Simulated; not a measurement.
# Mg2Rb, a composed functional: a self-consistent calculation at fixed positions

Program: an electronic-structure code (development build), plane waves with its own PAW datasets. The cell is a known structure type with other elements put in, at an estimated volume. It was generated, and needn't be a real material.

## Input

Lengths are in Å, energies in eV and positions fractional. Keys for the starting density, mixing and convergence are left out.

```yaml
crystal:
  lattice:
    - [0.0, 3.719574, 3.719574]
    - [3.719574, 0.0, 3.719574]
    - [3.719574, 3.719574, 0.0]
  atoms:
    - { symbol: Mg, position: [0.25, 0.25, 0.25] }
    - { symbol: Mg, position: [0.75, 0.75, 0.75] }
    - { symbol: Rb, position: [0.0, 0.0, 0.0] }
kpoints:
  mp_grid: { grid: [4, 4, 4], shift: [0.0, 0.0, 0.0] }
magnetization:
  spin_polarized: false
scf:
  occupations: { method: fermi_dirac, width: 0.0133 }
  lower_state_search: "off"
hamiltonian:
  pseudopotentials: { kind: paw }
  xc: { exchange: r2scan, correlation: pbesol }
basis:
  ecutwfc: 500
```

## Result

- Free energy: -7138.2118 eV per cell, -2379.4039 eV per atom (its zero depends on the PAW datasets)
- Energy extrapolated to zero smearing: -7138.2079 eV per cell
- Valence electrons: 29
- k-points at the start of the run: 8
- Spin: not polarised

Electrons near each atom are the smooth valence density's integral over a sphere (radii in Å: Mg 1.40, Rb 1.40). The spheres may overlap, only waves up to 11 Å⁻¹ are summed, and the values aren't ionic charges.

| Atom | Electrons |
|---|---|
| Mg 1 | 8.81 |
| Mg 2 | 8.81 |
| Rb 3 | 7.59 |

Long-wave Fourier components of the smooth valence density, as its integral over the cell times exp(-iG·r), in electrons:

| h k l | d, Å | Re | Im |
|---|---|---|---|
| 0 0 1 | 4.295 | 5.77 | 0.00 |
| 0 1 0 | 4.295 | 5.77 | 0.00 |
| 1 0 0 | 4.295 | 5.77 | 0.00 |
| 1 1 1 | 4.295 | 5.77 | 0.00 |
| 0 1 1 | 3.720 | -10.2 | 0.00 |
| 1 0 1 | 3.720 | -10.2 | 0.00 |
| 1 1 0 | 3.720 | -10.2 | 0.00 |
| 1 2 1 | 2.630 | 16.8 | 0.00 |
| 2 1 1 | 2.630 | 16.8 | 0.00 |
| 0 1 -1 | 2.630 | 16.8 | 0.00 |
| 1 0 -1 | 2.630 | 16.8 | 0.00 |
| 1 1 2 | 2.630 | 16.8 | 0.00 |
| 1 -1 0 | 2.630 | 16.8 | 0.00 |
| 0 1 2 | 2.243 | 2.54 | 0.00 |

This state isn't known to be the ground state.
